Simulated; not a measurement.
# Ce2Ag2Co2, PBE: a self-consistent calculation at fixed positions

Program: an electronic-structure code (development build), plane waves with its own PAW datasets. The cell is a known structure type with other elements put in, at an estimated volume. It was generated, and needn't be a real material.

## Input

Lengths are in Å, energies in eV and positions fractional. Keys for the starting density, mixing and convergence are left out.

```yaml
crystal:
  lattice:
    - [4.24567992, 0.0, 0.0]
    - [0.0, 4.24567992, 0.0]
    - [0.0, 0.0, 7.08770253]
  atoms:
    - { symbol: Ce, position: [0.25, 0.25, 0.679], spin: 1.0 }
    - { symbol: Ce, position: [0.75, 0.75, 0.321], spin: 1.0 }
    - { symbol: Ag, position: [0.25, 0.25, 0.175] }
    - { symbol: Ag, position: [0.75, 0.75, 0.825] }
    - { symbol: Co, position: [0.75, 0.25, 0.0], spin: 3.0 }
    - { symbol: Co, position: [0.25, 0.75, 0.0], spin: 3.0 }
kpoints:
  mp_grid: { grid: [4, 4, 3], shift: [0.5, 0.5, 0.5] }
magnetization:
  spin_polarized: true
scf:
  occupations: { method: gaussian, width: 0.0547 }
hamiltonian:
  pseudopotentials: { kind: paw }
  xc: pbe
basis:
  ecutwfc: 420
```

## Result

- Free energy: -38582.9063 eV per cell, -6430.4844 eV per atom (its zero depends on the PAW datasets)
- Energy extrapolated to zero smearing: -38582.8974 eV per cell
- Valence electrons: 96
- k-points at the start of the run: 6
- Spin: collinear
- Total spin moment of the cell: about -1.6 μB

Electrons near each atom are the smooth valence density's integral over a sphere (radii in Å: Ce 1.40, Ag 1.40, Co 1.39). The spheres may overlap, only waves up to 11 Å⁻¹ are summed, and the values aren't ionic charges. The spin moments are the program's own, from other spheres that don't overlap.

| Atom | Electrons | Spin moment, μB |
|---|---|---|
| Ce 1 | 9.29 | -1.09 |
| Ce 2 | 9.29 | -1.09 |
| Ag 3 | 18.39 | 0.00 |
| Ag 4 | 18.39 | 0.00 |
| Co 5 | 16.75 | 0.84 |
| Co 6 | 16.75 | 0.84 |

Long-wave Fourier components of the smooth valence density, as its integral over the cell times exp(-iG·r), in electrons:

| h k l | d, Å | Re | Im |
|---|---|---|---|
| 0 0 1 | 7.088 | 39.5 | 0.00 |
| 0 1 1 | 3.642 | -14.5 | 0.00 |
| 0 1 -1 | 3.642 | 14.5 | 0.00 |
| 1 0 1 | 3.642 | -14.5 | 0.00 |
| 1 0 -1 | 3.642 | 14.5 | 0.00 |
| 0 0 2 | 3.544 | 3.22 | 0.00 |
| 1 1 0 | 3.002 | -9.13 | 0.00 |
| 1 -1 0 | 3.002 | 9.13 | 0.00 |
| 1 1 1 | 2.764 | 16.8 | 0.00 |
| 1 1 -1 | 2.764 | 16.8 | 0.00 |
| 1 -1 1 | 2.764 | -16.8 | 0.00 |
| 1 -1 -1 | 2.764 | -16.8 | 0.00 |
| 0 1 2 | 2.721 | -24.6 | 0.00 |
| 0 1 -2 | 2.721 | 24.6 | 0.00 |

This state isn't known to be the ground state. An open f shell has many self-consistent states, and a run often ends in a higher one.
